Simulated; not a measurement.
# Si2S4Hg, r2SCAN: a self-consistent calculation at fixed positions

Program: an electronic-structure code (development build), plane waves with its own PAW datasets. The cell is a known structure type with other elements put in, then strained and with its atoms displaced. It was generated, and needn't be a real material.

## Input

Lengths are in Å, energies in eV and positions fractional. Keys for the starting density, mixing and convergence are left out.

```yaml
crystal:
  lattice:
    - [-0.004325, 5.551857, -0.134457]
    - [5.460181, -0.004325, -0.045462]
    - [2.770804, 2.900577, -5.136362]
  atoms:
    - { symbol: Si, position: [0.781735, 0.243666, 0.466527] }
    - { symbol: S, position: [0.390899, 0.435062, 0.761311] }
    - { symbol: S, position: [0.593211, 0.136274, 0.24682] }
    - { symbol: S, position: [0.912617, 0.893515, 0.71176] }
    - { symbol: S, position: [0.086866, 0.658982, 0.261389] }
    - { symbol: Si, position: [0.505313, 0.527684, 0.003264] }
    - { symbol: Hg, position: [0.989259, 0.988751, 0.97305] }
kpoints:
  mp_grid: { grid: [4, 4, 4], shift: [0.5, 0.5, 0.5] }
magnetization:
  spin_polarized: false
scf:
  occupations: { method: fermi_dirac, width: 0.1192 }
  lower_state_search: "off"
hamiltonian:
  pseudopotentials: { kind: paw }
  xc: r2scan
total_charge: -1
basis:
  ecutwfc: 500
```

## Result

- Free energy: -18720.1251 eV per cell, -2674.3036 eV per atom (its zero depends on the PAW datasets)
- Energy extrapolated to zero smearing: -18720.0289 eV per cell
- Valence electrons: 53
- k-points at the start of the run: 32
- Spin: not polarised

Electrons near each atom are the smooth valence density's integral over a sphere (radii in Å: Si 1.40, S 1.32, Hg 1.40). The spheres may overlap, only waves up to 11 Å⁻¹ are summed, and the values aren't ionic charges.

| Atom | Electrons |
|---|---|
| Si 1 | 3.39 |
| S 2 | 5.41 |
| S 3 | 5.48 |
| S 4 | 5.69 |
| S 5 | 5.58 |
| Si 6 | 3.51 |
| Hg 7 | 19.03 |

Long-wave Fourier components of the smooth valence density, as its integral over the cell times exp(-iG·r), in electrons:

| h k l | d, Å | Re | Im |
|---|---|---|---|
| 0 0 1 | 5.041 | 15.4 | 2.14 |
| 1 0 1 | 4.964 | 12.9 | 1.18 |
| 0 1 1 | 4.835 | 11.6 | 4.24 |
| 0 1 0 | 4.767 | 13.9 | 0.59 |
| 1 0 0 | 4.762 | 14.7 | 3.03 |
| 1 -1 0 | 3.895 | 15.1 | -1.46 |
| 1 1 1 | 3.887 | 14.5 | 6.76 |
| 1 1 2 | 3.150 | 12.6 | -4.89 |
| 1 -1 1 | 3.117 | 12.2 | 13.1 |
| 1 -1 -1 | 3.049 | 16.5 | -12.4 |
| 1 1 0 | 3.011 | 16.2 | 11.6 |
| 1 0 2 | 2.939 | 11.3 | 5.29 |
| 0 1 2 | 2.884 | 11.3 | 2.20 |
| 0 1 -1 | 2.841 | 11.0 | -0.28 |

This state isn't known to be the ground state.
